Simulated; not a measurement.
# KF3Au, a composed functional: a self-consistent calculation at fixed positions

Program: an electronic-structure code (development build), plane waves with its own PAW datasets. The cell is a known structure type with other elements put in, at an estimated volume. It was generated, and needn't be a real material.

## Input

Lengths are in Å, energies in eV and positions fractional. Keys for the starting density, mixing and convergence are left out.

```yaml
crystal:
  lattice:
    - [4.256086, 0.0, 0.0]
    - [0.0, 4.256086, 0.0]
    - [0.0, 0.0, 4.256086]
  atoms:
    - { symbol: K, position: [0.0, 0.0, 0.0] }
    - { symbol: F, position: [0.0, 0.5, 0.5] }
    - { symbol: F, position: [0.5, 0.0, 0.5] }
    - { symbol: F, position: [0.5, 0.5, 0.0] }
    - { symbol: Au, position: [0.5, 0.5, 0.5] }
kpoints:
  mp_grid: { grid: [3, 3, 3], shift: [0, 0, 0] }
magnetization:
  spin_polarized: false
scf:
  occupations: { method: fermi_dirac }
hamiltonian:
  pseudopotentials: { kind: paw }
  xc: { preset: r2scan0, exx: 0.388 }
basis:
  ecutwfc: 500
```

## Result

The hybrid ran on the mesh above. Its free energy and density were then corrected to a 4×4×4 mesh, by adding the change that an r2SCAN run showed between the two meshes.

- Free energy: -17127.0429 eV per cell, -3425.4086 eV per atom (its zero depends on the PAW datasets)
- Valence electrons: 49
- k-points at the start of the run: 4
- Spin: not polarised

Electrons near each atom are the smooth valence density's integral over a sphere (radii in Å: K 1.40, F 0.96, Au 1.40). The spheres may overlap, only waves up to 11 Å⁻¹ are summed, and the values aren't ionic charges.

| Atom | Electrons |
|---|---|
| K 1 | 7.78 |
| F 2 | 6.77 |
| F 3 | 6.77 |
| F 4 | 6.77 |
| Au 5 | 17.90 |

Long-wave Fourier components of the smooth valence density, as its integral over the cell times exp(-iG·r), in electrons:

| h k l | d, Å | Re | Im |
|---|---|---|---|
| 0 0 1 | 4.256 | -14.5 | 0.00 |
| 0 1 0 | 4.256 | -14.5 | 0.00 |
| 1 0 0 | 4.256 | -14.5 | 0.00 |
| 0 1 1 | 3.010 | 11.2 | 0.00 |
| 0 1 -1 | 3.010 | 11.2 | 0.00 |
| 1 0 1 | 3.010 | 11.2 | 0.00 |
| 1 0 -1 | 3.010 | 11.2 | 0.00 |
| 1 1 0 | 3.010 | 11.2 | 0.00 |
| 1 -1 0 | 3.010 | 11.2 | 0.00 |
| 1 1 1 | 2.457 | 9.02 | 0.00 |
| 1 1 -1 | 2.457 | 9.02 | 0.00 |
| 1 -1 1 | 2.457 | 9.02 | 0.00 |
| 1 -1 -1 | 2.457 | 9.02 | 0.00 |
| 0 0 2 | 2.128 | 24.0 | 0.00 |

This state isn't known to be the ground state.
